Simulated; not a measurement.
# Se2Na2As2, r2SCAN: a self-consistent calculation at fixed positions

Program: an electronic-structure code (development build), plane waves with its own PAW datasets. The cell is a known structure type with other elements put in, at an estimated volume. It was generated, and needn't be a real material.

## Input

Lengths are in Å, energies in eV and positions fractional. Keys for the starting density, mixing and convergence are left out.

```yaml
crystal:
  lattice:
    - [4.712105, 0.0, 0.0]
    - [0.0, 4.712105, 0.0]
    - [0.0, 0.0, 7.606288]
  atoms:
    - { symbol: Se, position: [0.0, 0.0, 0.0] }
    - { symbol: Se, position: [0.5, 0.5, 0.0] }
    - { symbol: Na, position: [0.5, 0.0, 0.6539] }
    - { symbol: Na, position: [0.0, 0.5, 0.3461] }
    - { symbol: As, position: [0.5, 0.0, 0.2234] }
    - { symbol: As, position: [0.0, 0.5, 0.7766] }
kpoints:
  mp_grid: { grid: [4, 4, 3], shift: [0.5, 0.5, 0.0] }
magnetization:
  spin_polarized: false
scf:
  occupations: { method: fermi_dirac, width: 0.0619 }
  lower_state_search: "off"
hamiltonian:
  pseudopotentials: { kind: paw }
  xc: r2scan
basis:
  ecutwfc: 500
```

## Result

- Free energy: -23661.1950 eV per cell, -3943.5325 eV per atom (its zero depends on the PAW datasets)
- Energy extrapolated to zero smearing: -23661.1406 eV per cell
- Valence electrons: 80
- k-points at the start of the run: 6
- Spin: not polarised

Electrons near each atom are the smooth valence density's integral over a sphere (radii in Å: Se 1.40, Na 1.40, As 1.40). The spheres may overlap, only waves up to 11 Å⁻¹ are summed, and the values aren't ionic charges.

| Atom | Electrons |
|---|---|
| Se 1 | 14.76 |
| Se 2 | 14.76 |
| Na 3 | 8.15 |
| Na 4 | 8.15 |
| As 5 | 13.64 |
| As 6 | 13.64 |

Long-wave Fourier components of the smooth valence density, as its integral over the cell times exp(-iG·r), in electrons:

| h k l | d, Å | Re | Im |
|---|---|---|---|
| 0 0 1 | 7.606 | 25.0 | 0.00 |
| 0 1 1 | 4.006 | 0.00 | -11.1 |
| 0 1 -1 | 4.006 | 0.00 | 11.1 |
| 1 0 1 | 4.006 | 0.00 | 11.1 |
| 1 0 -1 | 4.006 | 0.00 | -11.1 |
| 0 0 2 | 3.803 | -2.00 | 0.00 |
| 1 1 0 | 3.332 | -11.9 | 0.00 |
| 1 -1 0 | 3.332 | -11.9 | 0.00 |
| 1 1 1 | 3.052 | 26.2 | 0.00 |
| 1 1 -1 | 3.052 | 26.2 | 0.00 |
| 1 -1 1 | 3.052 | 26.2 | 0.00 |
| 1 -1 -1 | 3.052 | 26.2 | 0.00 |
| 0 1 2 | 2.959 | 0.00 | -18.8 |
| 0 1 -2 | 2.959 | 0.00 | 18.8 |

This state isn't known to be the ground state.
